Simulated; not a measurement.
# LiBr2S2, r2SCAN: a self-consistent calculation at fixed positions

Program: an electronic-structure code (development build), plane waves with its own PAW datasets. The system is an isolated atom, molecule or cluster in a periodic box.

## Input

Lengths are in Å, energies in eV and positions fractional. Keys for the starting density, mixing and convergence are left out.

```yaml
crystal:
  lattice:
    - [13.660813, 0.0, 0.0]
    - [0.0, 13.565542, 0.0]
    - [0.0, 0.0, 13.091169]
  atoms:
    - { symbol: Li, position: [0.486192097, 0.479236621, 0.505881505] }
    - { symbol: Br, position: [0.552754464, 0.613535639, 0.599531673] }
    - { symbol: Br, position: [0.616230849, 0.386464361, 0.400468327] }
    - { symbol: S, position: [0.383769151, 0.519799291, 0.410525153] }
    - { symbol: S, position: [0.423651381, 0.387725703, 0.593918147] }
kpoints:
  mp_grid: { grid: [1, 1, 1], shift: [0.0, 0.0, 0.0] }
magnetization:
  spin_polarized: true
scf:
  occupations: { method: fermi_dirac, width: 0.0279 }
hamiltonian:
  pseudopotentials: { kind: paw }
  xc: r2scan
basis:
  ecutwfc: 500
```

## Result

- Free energy: -7597.8081 eV per cell, -1519.5616 eV per atom (its zero depends on the PAW datasets)
- Energy extrapolated to zero smearing: -7597.8079 eV per cell
- Valence electrons: 29
- k-points at the start of the run: 1
- Spin: collinear
- Total spin moment of the cell: about 5.0 μB

Electrons near each atom are the smooth valence density's integral over a sphere (radii in Å: Li 1.40, Br 1.40, S 1.32). The spheres may overlap, only waves up to 11 Å⁻¹ are summed, and the values aren't ionic charges. The spin moments are the program's own, from other spheres that don't overlap.

| Atom | Electrons | Spin moment, μB |
|---|---|---|
| Li 1 | 4.07 | 0.02 |
| Br 2 | 5.88 | 0.40 |
| Br 3 | 5.85 | 0.47 |
| S 4 | 4.82 | 0.82 |
| S 5 | 4.85 | 0.77 |

Long-wave Fourier components of the smooth valence density, as its integral over the cell times exp(-iG·r), in electrons:

| h k l | d, Å | Re | Im |
|---|---|---|---|
| 1 0 0 | 13.661 | -23.6 | 0.12 |
| 0 1 0 | 13.566 | -23.0 | -3.34 |
| 0 0 1 | 13.091 | -23.3 | 0.24 |
| 1 1 0 | 9.626 | 19.0 | 2.98 |
| 1 -1 0 | 9.626 | 18.4 | -1.29 |
| 1 0 1 | 9.452 | 19.8 | -1.23 |
| 1 0 -1 | 9.452 | 18.2 | 1.53 |
| 0 1 1 | 9.420 | 16.0 | 3.16 |
| 0 1 -1 | 9.420 | 21.3 | 2.25 |
| 1 1 1 | 7.755 | -13.4 | -5.51 |
| 1 1 -1 | 7.755 | -17.4 | 0.23 |
| 1 -1 1 | 7.755 | -17.3 | 4.88 |
| 1 -1 -1 | 7.755 | -12.8 | -3.09 |
| 2 0 0 | 6.830 | 11.4 | -0.07 |

This state isn't known to be the ground state.
